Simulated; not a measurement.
# Sr2O6NH3, PBE: a self-consistent calculation at fixed positions

Program: an electronic-structure code (development build), plane waves with its own PAW datasets. The cell comes from a database entry, at a slightly scaled volume.

## Input

Lengths are in Å, energies in eV and positions fractional. Keys for the starting density, mixing and convergence are left out.

```yaml
crystal:
  lattice:
    - [3.307442, 5.728655, 0.0]
    - [-3.307442, 5.728655, 0.0]
    - [0.0, 0.0, 3.564527]
  atoms:
    - { symbol: Sr, position: [0.6667, 0.6666, 0.0] }
    - { symbol: Sr, position: [0.3333, 0.3334, 0.0] }
    - { symbol: O, position: [0.0, 0.19, 0.0] }
    - { symbol: O, position: [0.19, 0.81, 0.0] }
    - { symbol: O, position: [0.81, 0.0, 0.0] }
    - { symbol: "N", position: [0.0, 0.0, 0.0] }
    - { symbol: O, position: [0.4532, 0.0, 0.5] }
    - { symbol: O, position: [0.0, 0.5468, 0.5] }
    - { symbol: O, position: [0.5468, 0.4532, 0.5] }
    - { symbol: H, position: [0.306194, 0.000237, 0.5] }
    - { symbol: H, position: [0.000237, 0.693569, 0.5] }
    - { symbol: H, position: [0.693569, 0.306194, 0.5] }
kpoints:
  mp_grid: { grid: [3, 3, 5], shift: [0.0, 0.0, 0.5] }
magnetization:
  spin_polarized: false
scf:
  occupations: { method: fermi_dirac }
  lower_state_search: "off"
hamiltonian:
  pseudopotentials: { kind: paw }
  xc: pbe
basis:
  ecutwfc: 420
```

## Result

- Free energy: -10928.6711 eV per cell, -910.7226 eV per atom (its zero depends on the PAW datasets)
- Energy extrapolated to zero smearing: -10928.6711 eV per cell
- Valence electrons: 64
- k-points at the start of the run: 15
- Spin: not polarised

Electrons near each atom are the smooth valence density's integral over a sphere (radii in Å: Sr 1.40, O 0.95, N 1.02, H 0.66). The spheres may overlap, only waves up to 11 Å⁻¹ are summed, and the values aren't ionic charges.

| Atom | Electrons |
|---|---|
| Sr 1 | 8.05 |
| Sr 2 | 8.05 |
| O 3 | 5.98 |
| O 4 | 5.98 |
| O 5 | 5.98 |
| N 6 | 6.71 |
| O 7 | 5.83 |
| O 8 | 5.83 |
| O 9 | 5.83 |
| H 10 | 1.06 |
| H 11 | 1.06 |
| H 12 | 1.06 |

Long-wave Fourier components of the smooth valence density, as its integral over the cell times exp(-iG·r), in electrons:

| h k l | d, Å | Re | Im |
|---|---|---|---|
| 0 1 0 | 5.729 | 1.05 | 0.00 |
| 1 0 0 | 5.729 | 1.06 | 0.00 |
| 1 1 0 | 5.729 | 1.06 | 0.00 |
| 0 0 1 | 3.564 | 12.2 | 0.00 |
| 1 -1 0 | 3.307 | 7.44 | -1.50 |
| 1 2 0 | 3.307 | 7.44 | -1.50 |
| 2 1 0 | 3.307 | 7.44 | 1.50 |
| 0 1 1 | 3.026 | 10.1 | 0.00 |
| 0 1 -1 | 3.026 | 10.1 | 0.00 |
| 1 0 1 | 3.026 | 10.1 | 0.00 |
| 1 0 -1 | 3.026 | 10.1 | 0.00 |
| 1 1 1 | 3.026 | 10.1 | 0.00 |
| 1 1 -1 | 3.026 | 10.1 | 0.00 |
| 0 2 0 | 2.864 | 7.87 | 0.00 |

This state isn't known to be the ground state.
